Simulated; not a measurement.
# Ag2As3Ce2, a composed functional: a self-consistent calculation at fixed positions

Program: an electronic-structure code (development build), plane waves with its own PAW datasets. The cell is a crystal's, with a point defect. It was generated, and needn't be a real material.

## Input

Lengths are in Å, energies in eV and positions fractional. Keys for the starting density, mixing and convergence are left out.

```yaml
crystal:
  lattice:
    - [4.201384, 0.036548, -0.077476]
    - [0.036548, 3.953961, -0.05802]
    - [-0.199997, -0.149773, 10.601138]
  atoms:
    - { symbol: Ag, position: [0.750642, 0.240309, 0.006049] }
    - { symbol: Ag, position: [0.262261, 0.752668, 0.005893] }
    - { symbol: As, position: [0.249755, 0.231501, 0.173908] }
    - { symbol: As, position: [0.743093, 0.746052, 0.836685] }
    - { symbol: Ce, position: [0.241849, 0.245663, 0.739378] }
    - { symbol: Ce, position: [0.774968, 0.750761, 0.270757] }
    - { symbol: As, position: [0.263005, 0.733228, 0.490978] }
kpoints:
  mp_grid: { grid: [4, 5, 2], shift: [0.5, 0.5, 0.0] }
magnetization:
  spin_polarized: false
scf:
  occupations: { method: fermi_dirac, width: 0.0119 }
  lower_state_search: "off"
hamiltonian:
  pseudopotentials: { kind: paw }
  xc: { exchange: { slater: 0.32, pbe: 0.68 }, correlation: lyp }
basis:
  ecutwfc: 420
```

## Result

- Free energy: -42496.4710 eV per cell, -6070.9244 eV per atom (its zero depends on the PAW datasets)
- Energy extrapolated to zero smearing: -42496.4672 eV per cell
- Valence electrons: 107
- k-points at the start of the run: 20
- Spin: not polarised

Electrons near each atom are the smooth valence density's integral over a sphere (radii in Å: Ag 1.40, As 1.40, Ce 1.40). The spheres may overlap, only waves up to 11 Å⁻¹ are summed, and the values aren't ionic charges.

| Atom | Electrons |
|---|---|
| Ag 1 | 18.21 |
| Ag 2 | 18.21 |
| As 3 | 14.20 |
| As 4 | 14.20 |
| Ce 5 | 9.27 |
| Ce 6 | 9.29 |
| As 7 | 13.85 |

Long-wave Fourier components of the smooth valence density, as its integral over the cell times exp(-iG·r), in electrons:

| h k l | d, Å | Re | Im |
|---|---|---|---|
| 0 0 1 | 10.592 | 34.0 | -2.60 |
| 0 0 2 | 5.296 | 15.7 | 0.99 |
| 1 0 0 | 4.199 | -1.15 | -12.2 |
| 1 0 -1 | 3.954 | 7.59 | 13.1 |
| 0 1 0 | 3.952 | 1.18 | 11.9 |
| 1 0 1 | 3.855 | -8.77 | 10.9 |
| 0 1 -1 | 3.738 | 9.73 | -9.87 |
| 0 1 1 | 3.669 | -4.29 | -12.3 |
| 0 0 3 | 3.531 | -2.20 | -3.12 |
| 1 0 -2 | 3.351 | 16.4 | -8.90 |
| 1 0 2 | 3.233 | -21.3 | -9.21 |
| 0 1 -2 | 3.211 | 20.2 | 13.1 |
| 0 1 2 | 3.125 | -21.4 | 10.0 |
| 1 1 0 | 2.903 | 6.22 | -1.70 |

This state isn't known to be the ground state.
